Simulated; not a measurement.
# Ge2, PBE: a self-consistent calculation at fixed positions

Program: an electronic-structure code (development build), plane waves with its own PAW datasets. The system is an isolated atom, molecule or cluster in a periodic box.

## Input

Lengths are in Å, energies in eV and positions fractional. Keys for the starting density, mixing and convergence are left out.

```yaml
crystal:
  lattice:
    - [7.672636, 0.0, 0.0]
    - [0.0, 8.490485, 0.0]
    - [0.0, 0.0, 8.161159]
  atoms:
    - { symbol: Ge, position: [0.268104, 0.259125, 0.951487] }
    - { symbol: Ge, position: [0.083332, 0.960443, 0.81974] }
kpoints:
  mp_grid: { grid: [1, 1, 1], shift: [0.0, 0.0, 0.0] }
magnetization:
  spin_polarized: false
scf:
  occupations: { method: fermi_dirac }
  lower_state_search: "off"
hamiltonian:
  pseudopotentials: { kind: paw }
  xc: pbe
basis:
  ecutwfc: 420
```

## Result

- Free energy: -8584.2797 eV per cell, -4292.1399 eV per atom (its zero depends on the PAW datasets)
- Energy extrapolated to zero smearing: -8584.1364 eV per cell
- Valence electrons: 28
- k-points at the start of the run: 1
- Spin: not polarised

Electrons near each atom are the smooth valence density's integral over a sphere (radii in Å: Ge 1.40). The spheres may overlap, only waves up to 11 Å⁻¹ are summed, and the values aren't ionic charges.

| Atom | Electrons |
|---|---|
| Ge 1 | 12.33 |
| Ge 2 | 12.33 |

Long-wave Fourier components of the smooth valence density, as its integral over the cell times exp(-iG·r), in electrons:

| h k l | d, Å | Re | Im |
|---|---|---|---|
| 0 1 0 | 8.491 | 12.0 | -9.88 |
| 0 0 1 | 8.161 | 18.0 | 15.8 |
| 1 0 0 | 7.673 | 9.78 | -19.4 |
| 0 1 1 | 5.884 | 5.40 | 0.16 |
| 0 1 -1 | 5.884 | 3.46 | -21.2 |
| 1 1 0 | 5.693 | -0.30 | -1.34 |
| 1 -1 0 | 5.693 | 21.1 | -9.29 |
| 1 0 1 | 5.590 | 12.4 | -5.03 |
| 1 0 -1 | 5.590 | -6.03 | -23.4 |
| 1 1 1 | 4.669 | -3.81 | 7.04 |
| 1 1 -1 | 4.669 | -8.45 | -6.15 |
| 1 -1 1 | 4.669 | 22.3 | 7.00 |
| 1 -1 -1 | 4.669 | 7.08 | -15.1 |
| 0 2 0 | 4.245 | -1.26 | 6.50 |

This state isn't known to be the ground state.
